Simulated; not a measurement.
# Pb3Y, r2SCAN: a self-consistent calculation at fixed positions

Program: an electronic-structure code (development build), plane waves with its own PAW datasets. The cell is a known structure type with other elements put in, at an estimated volume. It was generated, and needn't be a real material.

## Input

Lengths are in Å, energies in eV and positions fractional. Keys for the starting density, mixing and convergence are left out.

```yaml
crystal:
  lattice:
    - [4.891381, 0.0, 0.0]
    - [0.0, 4.891381, 0.0]
    - [0.0, 0.0, 4.891381]
  atoms:
    - { symbol: Pb, position: [0.0, 0.5, 0.5] }
    - { symbol: Pb, position: [0.5, 0.0, 0.5] }
    - { symbol: Pb, position: [0.5, 0.5, 0.0] }
    - { symbol: "Y", position: [0.0, 0.0, 0.0] }
kpoints:
  mp_grid: { grid: [4, 4, 4], shift: [0.0, 0.0, 0.0] }
magnetization:
  spin_polarized: false
scf:
  occupations: { method: fermi_dirac, width: 0.0879 }
  lower_state_search: "off"
hamiltonian:
  pseudopotentials: { kind: paw }
  xc: r2scan
basis:
  ecutwfc: 500
```

## Result

- Free energy: -39623.7494 eV per cell, -9905.9374 eV per atom (its zero depends on the PAW datasets)
- Energy extrapolated to zero smearing: -39623.7260 eV per cell
- Valence electrons: 53
- k-points at the start of the run: 10
- Spin: not polarised

Electrons near each atom are the smooth valence density's integral over a sphere (radii in Å: Pb 1.40, Y 1.40). The spheres may overlap, only waves up to 11 Å⁻¹ are summed, and the values aren't ionic charges.

| Atom | Electrons |
|---|---|
| Pb 1 | 12.06 |
| Pb 2 | 12.06 |
| Pb 3 | 12.06 |
| Y 4 | 8.72 |

Long-wave Fourier components of the smooth valence density, as its integral over the cell times exp(-iG·r), in electrons:

| h k l | d, Å | Re | Im |
|---|---|---|---|
| 0 0 1 | 4.891 | -2.92 | 0.00 |
| 0 1 0 | 4.891 | -2.92 | 0.00 |
| 1 0 0 | 4.891 | -2.92 | 0.00 |
| 0 1 1 | 3.459 | -2.68 | 0.00 |
| 0 1 -1 | 3.459 | -2.68 | 0.00 |
| 1 0 1 | 3.459 | -2.68 | 0.00 |
| 1 0 -1 | 3.459 | -2.68 | 0.00 |
| 1 1 0 | 3.459 | -2.68 | 0.00 |
| 1 -1 0 | 3.459 | -2.68 | 0.00 |
| 1 1 1 | 2.824 | 25.8 | 0.00 |
| 1 1 -1 | 2.824 | 25.8 | 0.00 |
| 1 -1 1 | 2.824 | 25.8 | 0.00 |
| 1 -1 -1 | 2.824 | 25.8 | 0.00 |
| 0 0 2 | 2.446 | 21.4 | 0.00 |

This state isn't known to be the ground state.
